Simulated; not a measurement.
# Be8Fe4, PBEsol: a self-consistent calculation at fixed positions

Program: an electronic-structure code (development build), plane waves with its own PAW datasets. The cell matches entry 7221338 of the Crystallography Open Database, at 1.046 times its volume per atom.

## Input

Lengths are in Å, energies in eV and positions fractional. Keys for the starting density, mixing and convergence are left out.

```yaml
crystal:
  lattice:
    - [4.28577, 0.0, 0.0]
    - [-2.142885, 3.71159, 0.0]
    - [0.0, 0.0, 6.973105]
  atoms:
    - { symbol: Be, position: [0.83031, 0.66062, 0.25] }
    - { symbol: Be, position: [0.16969, 0.83031, 0.75] }
    - { symbol: Be, position: [0.33938, 0.16969, 0.25] }
    - { symbol: Be, position: [0.16969, 0.33938, 0.75] }
    - { symbol: Be, position: [0.83031, 0.16969, 0.25] }
    - { symbol: Be, position: [0.66062, 0.83031, 0.75] }
    - { symbol: Be, position: [0.0, 0.0, 0.0] }
    - { symbol: Be, position: [0.0, 0.0, 0.5] }
    - { symbol: Fe, position: [0.3333, 0.6667, 0.06161] }
    - { symbol: Fe, position: [0.6666, 0.3333, 0.56161] }
    - { symbol: Fe, position: [0.3333, 0.6667, 0.43839] }
    - { symbol: Fe, position: [0.6667, 0.3334, 0.93839] }
kpoints:
  mp_grid: { grid: [5, 5, 3], shift: [0.0, 0.0, 0.0] }
magnetization:
  spin_polarized: false
scf:
  occupations: { method: cold, width: 0.1886 }
  lower_state_search: "off"
hamiltonian:
  pseudopotentials: { kind: paw }
  xc: pbesol
basis:
  ecutwfc: 420
```

## Result

- Free energy: -18519.6219 eV per cell, -1543.3018 eV per atom (its zero depends on the PAW datasets)
- Energy extrapolated to zero smearing: -18519.6129 eV per cell
- Valence electrons: 80
- k-points at the start of the run: 24
- Spin: not polarised

Electrons near each atom are the smooth valence density's integral over a sphere (radii in Å: Be 1.31, Fe 1.40). The spheres may overlap, only waves up to 11 Å⁻¹ are summed, and the values aren't ionic charges.

| Atom | Electrons |
|---|---|
| Be 1 | 2.42 |
| Be 2 | 2.42 |
| Be 3 | 2.42 |
| Be 4 | 2.42 |
| Be 5 | 2.42 |
| Be 6 | 2.42 |
| Be 7 | 2.39 |
| Be 8 | 2.39 |
| Fe 9 | 15.85 |
| Fe 10 | 15.85 |
| Fe 11 | 15.85 |
| Fe 12 | 15.85 |

Long-wave Fourier components of the smooth valence density, as its integral over the cell times exp(-iG·r), in electrons:

| h k l | d, Å | Re | Im |
|---|---|---|---|
| 0 1 0 | 3.712 | -22.7 | 0.00 |
| 1 0 0 | 3.712 | -22.7 | 0.00 |
| 1 -1 0 | 3.712 | -22.7 | -0.01 |
| 0 0 2 | 3.487 | 31.9 | 0.00 |
| 0 1 1 | 3.276 | 14.3 | 0.00 |
| 0 1 -1 | 3.276 | -14.3 | 0.01 |
| 1 0 1 | 3.276 | -14.3 | 0.00 |
| 1 0 -1 | 3.276 | 14.3 | 0.01 |
| 1 -1 1 | 3.276 | 14.3 | 0.00 |
| 1 -1 -1 | 3.276 | -14.3 | 0.00 |
| 0 1 2 | 2.541 | -14.3 | 0.00 |
| 0 1 -2 | 2.541 | -14.3 | 0.01 |
| 1 0 2 | 2.541 | -14.3 | 0.00 |
| 1 0 -2 | 2.541 | -14.3 | -0.01 |

This state isn't known to be the ground state.
